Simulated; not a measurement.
# SF8Si2, PBE: a self-consistent calculation at fixed positions

Program: an electronic-structure code (development build), plane waves with its own PAW datasets. The cell is a slab in vacuum. It was generated, and needn't be a real material.

## Input

Lengths are in Å, energies in eV and positions fractional. Keys for the starting density, mixing and convergence are left out.

```yaml
crystal:
  lattice:
    - [6.75981, 0.0, 0.0]
    - [-1.928156, -4.690917, 0.0]
    - [0.0, 0.0, 20.67510497]
  atoms:
    - { symbol: S, position: [0.056533, 0.031784, 0.44124197] }
    - { symbol: F, position: [0.282585, 0.643767, 0.45492936] }
    - { symbol: F, position: [0.834174, 0.428356, 0.42445871] }
    - { symbol: F, position: [0.663183, 0.830494, 0.46950634] }
    - { symbol: F, position: [0.485309, 0.243623, 0.40562359] }
    - { symbol: F, position: [0.432176, 0.504041, 0.53803961] }
    - { symbol: F, position: [0.984987, 0.269305, 0.5499287] }
    - { symbol: F, position: [0.986725, 0.723394, 0.55328237] }
    - { symbol: F, position: [0.433122, 0.946807, 0.53898303] }
    - { symbol: Si, position: [0.447161, 0.719769, 0.5015536] }
    - { symbol: Si, position: [0.975212, 0.503329, 0.59437641] }
kpoints:
  mp_grid: { grid: [3, 4, 1], shift: [0.0, 0.5, 0.0] }
magnetization:
  spin_polarized: false
scf:
  occupations: { method: fermi_dirac }
hamiltonian:
  pseudopotentials: { kind: paw }
  xc: pbe
basis:
  ecutwfc: 420
```

## Result

- Free energy: -8630.8666 eV per cell, -784.6242 eV per atom (its zero depends on the PAW datasets)
- Energy extrapolated to zero smearing: -8630.7499 eV per cell
- Valence electrons: 70
- k-points at the start of the run: 6
- Spin: not polarised

Electrons near each atom are the smooth valence density's integral over a sphere (radii in Å: S 1.32, F 0.96, Si 1.40). The spheres may overlap, only waves up to 11 Å⁻¹ are summed, and the values aren't ionic charges.

| Atom | Electrons |
|---|---|
| S 1 | 4.51 |
| F 2 | 6.94 |
| F 3 | 6.40 |
| F 4 | 6.87 |
| F 5 | 6.40 |
| F 6 | 7.03 |
| F 7 | 6.83 |
| F 8 | 6.93 |
| F 9 | 6.94 |
| Si 10 | 13.53 |
| Si 11 | 7.39 |

Long-wave Fourier components of the smooth valence density, as its integral over the cell times exp(-iG·r), in electrons:

| h k l | d, Å | Re | Im |
|---|---|---|---|
| 0 0 1 | 20.675 | -64.7 | -2.67 |
| 0 0 2 | 10.338 | 50.5 | 4.15 |
| 0 0 3 | 6.892 | -31.5 | -3.51 |
| 1 0 0 | 6.252 | -2.38 | -2.02 |
| 1 0 1 | 5.985 | 4.34 | 6.68 |
| 1 0 -1 | 5.985 | 0.97 | -2.22 |
| 1 0 2 | 5.350 | -6.50 | -9.86 |
| 1 0 -2 | 5.350 | -0.19 | 4.36 |
| 0 0 4 | 5.169 | 12.4 | 0.50 |
| 1 -1 0 | 4.709 | -6.91 | 3.59 |
| 0 1 0 | 4.691 | -7.13 | 4.81 |
| 1 0 3 | 4.631 | 8.36 | 10.4 |
| 1 0 -3 | 4.631 | 0.01 | -3.84 |
| 1 -1 1 | 4.591 | 2.85 | -5.44 |

This state isn't known to be the ground state.
